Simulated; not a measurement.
# MgTl, PBE0: a self-consistent calculation at fixed positions

Program: an electronic-structure code (development build), plane waves with its own PAW datasets. The cell matches entry 9008823 of the Crystallography Open Database, at 1.007 times its volume per atom.

## Input

Lengths are in Å, energies in eV and positions fractional. Keys for the starting density, mixing and convergence are left out.

```yaml
crystal:
  lattice:
    - [3.636295, 0.0, 0.0]
    - [0.0, 3.636295, 0.0]
    - [0.0, 0.0, 3.636295]
  atoms:
    - { symbol: Mg, position: [0.0, 0.0, 0.0] }
    - { symbol: Tl, position: [0.5, 0.5, 0.5] }
kpoints:
  mp_grid: { grid: [3, 3, 3], shift: [0, 0, 0] }
magnetization:
  spin_polarized: false
scf:
  occupations: { method: fermi_dirac }
hamiltonian:
  pseudopotentials: { kind: paw }
  xc: pbe0
basis:
  ecutwfc: 420
```

## Result

The hybrid ran on the mesh above. Its free energy and density were then corrected to a 5×5×5 mesh, by adding the change that a PBE run showed between the two meshes.

- Free energy: -13368.9016 eV per cell, -6684.4508 eV per atom (its zero depends on the PAW datasets)
- Valence electrons: 23
- k-points at the start of the run: 4
- Spin: not polarised

Electrons near each atom are the smooth valence density's integral over a sphere (radii in Å: Mg 1.40, Tl 1.40). The spheres may overlap, only waves up to 11 Å⁻¹ are summed, and the values aren't ionic charges.

| Atom | Electrons |
|---|---|
| Mg 1 | 8.79 |
| Tl 2 | 11.39 |

Long-wave Fourier components of the smooth valence density, as its integral over the cell times exp(-iG·r), in electrons:

| h k l | d, Å | Re | Im |
|---|---|---|---|
| 0 0 1 | 3.636 | -0.68 | 0.00 |
| 0 1 0 | 3.636 | -0.68 | 0.00 |
| 1 0 0 | 3.636 | -0.68 | 0.00 |
| 0 1 1 | 2.571 | 12.3 | 0.00 |
| 0 1 -1 | 2.571 | 12.3 | 0.00 |
| 1 0 1 | 2.571 | 12.3 | 0.00 |
| 1 0 -1 | 2.571 | 12.3 | 0.00 |
| 1 1 0 | 2.571 | 12.3 | 0.00 |
| 1 -1 0 | 2.571 | 12.3 | 0.00 |
| 1 1 1 | 2.099 | 1.79 | 0.00 |
| 1 1 -1 | 2.099 | 1.79 | 0.00 |
| 1 -1 1 | 2.099 | 1.79 | 0.00 |
| 1 -1 -1 | 2.099 | 1.79 | 0.00 |
| 0 0 2 | 1.818 | 8.54 | 0.00 |

This state isn't known to be the ground state.
